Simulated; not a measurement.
# S4Nb2Sn2, r2SCAN: a self-consistent calculation at fixed positions

Program: an electronic-structure code (development build), plane waves with its own PAW datasets. The cell is strained, with displaced atoms. It was generated, and needn't be a real material.

## Input

Lengths are in Å, energies in eV and positions fractional. Keys for the starting density, mixing and convergence are left out.

```yaml
crystal:
  lattice:
    - [3.242933, -0.051531, -0.030105]
    - [-1.666094, 2.859437, -0.009076]
    - [-0.15732, -0.145591, 17.254678]
  atoms:
    - { symbol: S, position: [0.999404, 0.993649, 0.157116] }
    - { symbol: S, position: [0.016822, 0.965019, 0.657579] }
    - { symbol: S, position: [0.982009, 0.00618, 0.343528] }
    - { symbol: S, position: [0.007017, 0.946326, 0.842165] }
    - { symbol: Nb, position: [0.378442, 0.702701, 0.249537] }
    - { symbol: Nb, position: [0.713483, 0.358929, 0.746307] }
    - { symbol: Sn, position: [0.011655, 0.968645, 0.000663] }
    - { symbol: Sn, position: [0.032176, 0.99973, 0.497333] }
kpoints:
  mp_grid: { grid: [6, 6, 1], shift: [0.0, 0.0, 0.5] }
magnetization:
  spin_polarized: false
scf:
  occupations: { method: fermi_dirac }
  lower_state_search: "off"
hamiltonian:
  pseudopotentials: { kind: paw }
  xc: r2scan
basis:
  ecutwfc: 500
```

## Result

- Free energy: -24834.8876 eV per cell, -3104.3609 eV per atom (its zero depends on the PAW datasets)
- Energy extrapolated to zero smearing: -24834.8515 eV per cell
- Valence electrons: 78
- k-points at the start of the run: 20
- Spin: not polarised

Electrons near each atom are the smooth valence density's integral over a sphere (radii in Å: S 1.32, Nb 1.40, Sn 1.40). The spheres may overlap, only waves up to 11 Å⁻¹ are summed, and the values aren't ionic charges.

| Atom | Electrons |
|---|---|
| S 1 | 5.58 |
| S 2 | 5.63 |
| S 3 | 5.58 |
| S 4 | 5.53 |
| Nb 5 | 11.58 |
| Nb 6 | 11.61 |
| Sn 7 | 12.13 |
| Sn 8 | 12.14 |

Long-wave Fourier components of the smooth valence density, as the integral over the cell of the density times exp(-iG·r), in electrons:

| h k l | d, Å | Re | Im |
|---|---|---|---|
| 0 0 1 | 17.250 | -0.28 | -0.25 |
| 0 0 2 | 8.625 | -6.54 | -0.28 |
| 0 0 3 | 5.750 | 0.64 | -0.86 |
| 0 0 4 | 4.313 | 28.0 | 1.51 |
| 0 0 5 | 3.450 | -0.67 | -0.96 |
| 0 0 6 | 2.875 | 12.3 | -0.47 |
| 1 -1 0 | 2.853 | 17.5 | -4.38 |
| 0 1 0 | 2.832 | 18.6 | 4.01 |
| 1 -1 -1 | 2.818 | -12.2 | 0.71 |
| 1 -1 1 | 2.811 | 12.1 | -2.03 |
| 0 1 -1 | 2.803 | -9.84 | 4.25 |
| 0 1 1 | 2.787 | 9.55 | -0.54 |
| 1 0 0 | 2.775 | 18.1 | -0.35 |
| 1 0 -1 | 2.751 | 9.81 | -2.13 |

This state isn't known to be the ground state.
